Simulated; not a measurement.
# Se4As4I4, PBE: a self-consistent calculation at fixed positions

Program: an electronic-structure code (development build), plane waves with its own PAW datasets. The cell is a crystal's, with a point defect. It was generated, and needn't be a real material.

## Input

Lengths are in Å, energies in eV and positions fractional. Keys for the starting density, mixing and convergence are left out.

```yaml
crystal:
  lattice:
    - [8.624843, -0.024989, -0.048281]
    - [-0.011843, 4.086436, -0.019034]
    - [-0.697028, -0.042449, 9.412471]
  atoms:
    - { symbol: Se, position: [0.109666, 0.052343, 0.173678] }
    - { symbol: Se, position: [0.382069, 0.552028, 0.34844] }
    - { symbol: Se, position: [0.919375, 0.907192, 0.833443] }
    - { symbol: As, position: [0.579098, 0.455359, 0.701937] }
    - { symbol: I, position: [0.284425, 0.441518, 0.915175] }
    - { symbol: I, position: [0.237882, 0.00961, 0.574718] }
    - { symbol: I, position: [0.717249, 0.50331, 0.068716] }
    - { symbol: I, position: [0.770808, 0.988279, 0.399452] }
    - { symbol: As, position: [0.351041, 0.083073, 0.120488] }
    - { symbol: Se, position: [0.15857, 0.633328, 0.361751] }
    - { symbol: As, position: [0.641517, 0.874024, 0.846313] }
    - { symbol: As, position: [0.83009, 0.314229, 0.626131] }
kpoints:
  mp_grid: { grid: [2, 5, 2], shift: [0.5, 0.0, 0.0] }
magnetization:
  spin_polarized: false
scf:
  occupations: { method: fermi_dirac }
  lower_state_search: "off"
hamiltonian:
  pseudopotentials: { kind: paw }
  xc: pbe
basis:
  ecutwfc: 420
```

## Result

- Free energy: -71348.2655 eV per cell, -5945.6888 eV per atom (its zero depends on the PAW datasets)
- Energy extrapolated to zero smearing: -71348.1895 eV per cell
- Valence electrons: 192
- k-points at the start of the run: 10
- Spin: not polarised

Electrons near each atom are the smooth valence density's integral over a sphere (radii in Å: Se 1.40, As 1.40, I 1.40). The spheres may overlap, only waves up to 11 Å⁻¹ are summed, and the values aren't ionic charges.

| Atom | Electrons |
|---|---|
| Se 1 | 15.15 |
| Se 2 | 15.46 |
| Se 3 | 14.90 |
| As 4 | 14.23 |
| I 5 | 15.11 |
| I 6 | 15.11 |
| I 7 | 15.10 |
| I 8 | 15.11 |
| As 9 | 14.13 |
| Se 10 | 15.50 |
| As 11 | 14.20 |
| As 12 | 13.94 |

Long-wave Fourier components of the smooth valence density, as the integral over the cell of the density times exp(-iG·r), in electrons:

| h k l | d, Å | Re | Im |
|---|---|---|---|
| 0 0 1 | 9.408 | 1.35 | 0.57 |
| 1 0 0 | 8.598 | -4.28 | -6.32 |
| 1 0 -1 | 6.614 | 26.1 | 8.15 |
| 1 0 1 | 6.109 | -39.8 | -2.54 |
| 0 0 2 | 4.704 | -7.81 | 9.57 |
| 2 0 0 | 4.299 | -49.0 | 0.86 |
| 1 0 -2 | 4.272 | -0.67 | -4.18 |
| 0 1 0 | 4.086 | 5.32 | 0.69 |
| 2 0 -1 | 4.033 | 7.62 | -13.1 |
| 1 0 2 | 3.995 | -0.29 | -3.71 |
| 2 0 1 | 3.797 | 4.87 | 5.62 |
| 0 1 -1 | 3.761 | -3.92 | 0.48 |
| 0 1 1 | 3.735 | 3.73 | -3.27 |
| 1 -1 0 | 3.700 | 27.5 | -1.25 |

This state isn't known to be the ground state.
